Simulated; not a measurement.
# PrMn2Si2, r2SCAN: a self-consistent calculation at fixed positions

Program: an electronic-structure code (development build), plane waves with its own PAW datasets. The cell matches entry 1008544 of the Crystallography Open Database, at 1.017 times its volume per atom.

## Input

Lengths are in Å, energies in eV and positions fractional. Keys for the starting density, mixing and convergence are left out.

```yaml
crystal:
  lattice:
    - [-2.02135019, 2.02135019, 5.30378155]
    - [2.02135019, -2.02135019, 5.30378155]
    - [2.02135019, 2.02135019, -5.30378155]
  atoms:
    - { symbol: Pr, position: [0.0, 0.0, 0.0], spin: 2.0 }
    - { symbol: Mn, position: [0.75, 0.25, 0.5], spin: -4.5 }
    - { symbol: Mn, position: [0.25, 0.75, 0.5], spin: 4.5 }
    - { symbol: Si, position: [0.3799, 0.3799, 0.0], spin: 0.0 }
    - { symbol: Si, position: [0.6201, 0.6201, 0.0], spin: 0.0 }
kpoints:
  mp_grid: { grid: [5, 5, 6], shift: [0.0, 0.0, 0.5] }
magnetization:
  spin_polarized: true
scf:
  occupations: { method: cold, width: 0.0925 }
hamiltonian:
  pseudopotentials: { kind: paw }
  xc: r2scan
basis:
  ecutwfc: 500
```

## Result

- Free energy: -16037.9021 eV per cell, -3207.5804 eV per atom (its zero depends on the PAW datasets)
- Energy extrapolated to zero smearing: -16037.9015 eV per cell
- Valence electrons: 51
- k-points at the start of the run: 75 (the crystal's symmetry wasn't imposed)
- Spin: collinear
- Total spin moment of the cell: about 2.4 μB

Electrons near each atom are the smooth valence density's integral over a sphere (radii in Å: Pr 1.40, Mn 1.40, Si 1.40). The spheres may overlap, only waves up to 11 Å⁻¹ are summed, and the values aren't ionic charges. The spin moments are the program's own, from other spheres that don't overlap.

| Atom | Electrons | Spin moment, μB |
|---|---|---|
| Pr 1 | 10.46 | 2.13 |
| Mn 2 | 14.55 | -3.28 |
| Mn 3 | 14.54 | 3.36 |
| Si 4 | 3.68 | 0.00 |
| Si 5 | 3.68 | -0.01 |

Long-wave Fourier components of the smooth valence density, as its integral over the cell times exp(-iG·r), in electrons:

| h k l | d, Å | Re | Im |
|---|---|---|---|
| 1 1 -1 | 5.304 | -16.4 | 0.00 |
| 0 1 0 | 3.778 | 4.72 | -0.01 |
| 0 1 -1 | 3.778 | 4.72 | 0.01 |
| 1 0 0 | 3.778 | 4.72 | 0.01 |
| 1 0 -1 | 3.778 | 4.72 | -0.01 |
| 0 0 1 | 2.859 | -13.1 | 0.00 |
| 1 -1 0 | 2.859 | -13.1 | 0.00 |
| 1 2 -2 | 2.662 | 5.65 | 0.01 |
| 1 2 -1 | 2.662 | 5.64 | -0.01 |
| 2 1 -2 | 2.662 | 5.64 | -0.01 |
| 2 1 -1 | 2.662 | 5.65 | 0.01 |
| 2 2 -2 | 2.652 | 22.1 | 0.00 |
| 0 2 -1 | 2.516 | 22.6 | 0.00 |
| 1 1 0 | 2.516 | 22.6 | 0.01 |

This state isn't known to be the ground state. An open f shell has many self-consistent states, and a run often ends in a higher one.
